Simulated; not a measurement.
# Cu2P2, LDA +U: a self-consistent calculation at fixed positions

Program: an electronic-structure code (development build), plane waves with its own PAW datasets. The cell is a known structure type with other elements put in, at an estimated volume. It was generated, and needn't be a real material.

## Input

Lengths are in Å, energies in eV and positions fractional. Keys for the starting density, mixing and convergence are left out.

```yaml
crystal:
  lattice:
    - [2.63750226, 2.63750226, 0.0]
    - [-2.63750226, 2.63750226, 0.0]
    - [0.0, 0.0, 5.27500452]
  atoms:
    - { symbol: Cu, position: [0.0, 0.0, 0.0], spin: 2.0 }
    - { symbol: Cu, position: [0.5, 0.5, 0.5], spin: 2.0 }
    - { symbol: P, position: [0.5, 0.0, 0.25] }
    - { symbol: P, position: [0.0, 0.5, 0.75] }
kpoints:
  mp_grid: { grid: [5, 5, 4], shift: [0.5, 0.5, 0.0] }
magnetization:
  spin_polarized: true
scf:
  occupations: { method: fermi_dirac }
hamiltonian:
  pseudopotentials: { kind: paw }
  xc: lda
  hubbard:
    projectors: all-electron-ortho-atomic
    sites: [{ species: Cu, l: d, u_eff: 5.02 }]
basis:
  ecutwfc: 420
```

## Result

- Free energy: -14560.3851 eV per cell, -3640.0963 eV per atom (its zero depends on the PAW datasets)
- Energy extrapolated to zero smearing: -14560.3275 eV per cell
- Valence electrons: 48
- k-points at the start of the run: 18
- Spin: collinear, with every site's spin moment under 0.01 μB

Electrons near each atom are the smooth valence density's integral over a sphere (radii in Å: Cu 1.40, P 1.39). The spheres may overlap, only waves up to 11 Å⁻¹ are summed, and the values aren't ionic charges.

| Atom | Electrons |
|---|---|
| Cu 1 | 18.99 |
| Cu 2 | 18.99 |
| P 3 | 4.38 |
| P 4 | 4.38 |

Long-wave Fourier components of the smooth valence density, as its integral over the cell times exp(-iG·r), in electrons:

| h k l | d, Å | Re | Im |
|---|---|---|---|
| 0 1 1 | 3.046 | 29.3 | -3.47 |
| 0 1 -1 | 3.046 | 29.3 | 3.47 |
| 1 0 1 | 3.046 | 29.3 | 3.47 |
| 1 0 -1 | 3.046 | 29.3 | -3.47 |
| 0 0 2 | 2.638 | 24.8 | 0.00 |
| 1 1 0 | 2.638 | 24.9 | 0.00 |
| 1 -1 0 | 2.638 | 24.9 | 0.00 |
| 0 2 0 | 1.865 | 21.8 | 0.00 |
| 1 1 2 | 1.865 | 21.7 | 0.00 |
| 1 1 -2 | 1.865 | 21.7 | 0.00 |
| 1 -1 2 | 1.865 | 21.7 | 0.00 |
| 1 -1 -2 | 1.865 | 21.7 | 0.00 |
| 2 0 0 | 1.865 | 21.8 | 0.00 |
| 0 1 3 | 1.591 | 18.3 | -0.24 |

This state isn't known to be the ground state.
